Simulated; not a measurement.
# CoErO3, a composed functional: a self-consistent calculation at fixed positions

Program: an electronic-structure code (development build), plane waves with its own PAW datasets. The cell is a known structure type with other elements put in, then strained and with its atoms displaced. It was generated, and needn't be a real material.

## Input

Lengths are in Å, energies in eV and positions fractional. Keys for the starting density, mixing and convergence are left out.

```yaml
crystal:
  lattice:
    - [3.560517, 0.077095, -0.145273]
    - [0.077095, 3.707952, -0.040313]
    - [-0.145273, -0.040313, 3.481425]
  atoms:
    - { symbol: Co, position: [0.501028, 0.506501, 0.497462], spin: 3.0 }
    - { symbol: Er, position: [0.002095, 0.002637, 0.002667], spin: 3.0 }
    - { symbol: O, position: [0.508203, 0.500587, 0.998368] }
    - { symbol: O, position: [0.001074, 0.507553, 0.50439] }
    - { symbol: O, position: [0.493741, 0.003475, 0.494815] }
kpoints:
  mp_grid: { grid: [5, 5, 5], shift: [0.5, 0.5, 0.5] }
magnetization:
  spin_polarized: true
scf:
  occupations: { method: fermi_dirac }
hamiltonian:
  pseudopotentials: { kind: paw }
  xc:
    exchange: { pbe: { weight: 1.0, kappa: 0.789, mu: 0.2111 } }
    correlation: { pbe: { weight: 1.0, beta: 0.0511 } }
basis:
  ecutwfc: 420
```

## Result

- Free energy: -18916.6136 eV per cell, -3783.3227 eV per atom (its zero depends on the PAW datasets)
- Energy extrapolated to zero smearing: -18916.5486 eV per cell
- Valence electrons: 57
- k-points at the start of the run: 63
- Spin: collinear
- Total spin moment of the cell: about 3.8 μB

Electrons near each atom are the smooth valence density's integral over a sphere (radii in Å: Co 1.39, Er 1.40, O 0.95). The spheres may overlap, only waves up to 11 Å⁻¹ are summed, and the values aren't ionic charges. The spin moments are the program's own, from other spheres that don't overlap.

| Atom | Electrons | Spin moment, μB |
|---|---|---|
| Co 1 | 19.44 | 0.76 |
| Er 2 | 19.96 | 2.69 |
| O 3 | 5.88 | 0.10 |
| O 4 | 5.85 | 0.06 |
| O 5 | 5.81 | 0.04 |

Long-wave Fourier components of the smooth valence density, as the integral over the cell of the density times exp(-iG·r), in electrons:

| h k l | d, Å | Re | Im |
|---|---|---|---|
| 0 1 0 | 3.705 | -2.31 | 0.43 |
| 1 0 0 | 3.549 | -2.35 | -0.10 |
| 0 0 1 | 3.472 | -2.39 | -0.45 |
| 1 1 0 | 2.617 | 20.6 | -1.01 |
| 1 0 -1 | 2.590 | 20.5 | -0.02 |
| 0 1 -1 | 2.559 | 20.3 | -0.45 |
| 1 -1 0 | 2.512 | 20.0 | -0.17 |
| 0 1 1 | 2.509 | 20.0 | -1.07 |
| 1 0 1 | 2.386 | 19.3 | 0.30 |
| 1 1 -1 | 2.169 | 11.1 | 0.14 |
| 1 -1 -1 | 2.079 | 10.4 | 0.15 |
| 1 1 1 | 2.019 | 9.88 | -0.41 |
| 1 -1 1 | 1.994 | 9.69 | -0.41 |
| 0 2 0 | 1.852 | 26.3 | -1.43 |

This state isn't known to be the ground state. An open f shell has many self-consistent states, and a run often ends in a higher one.
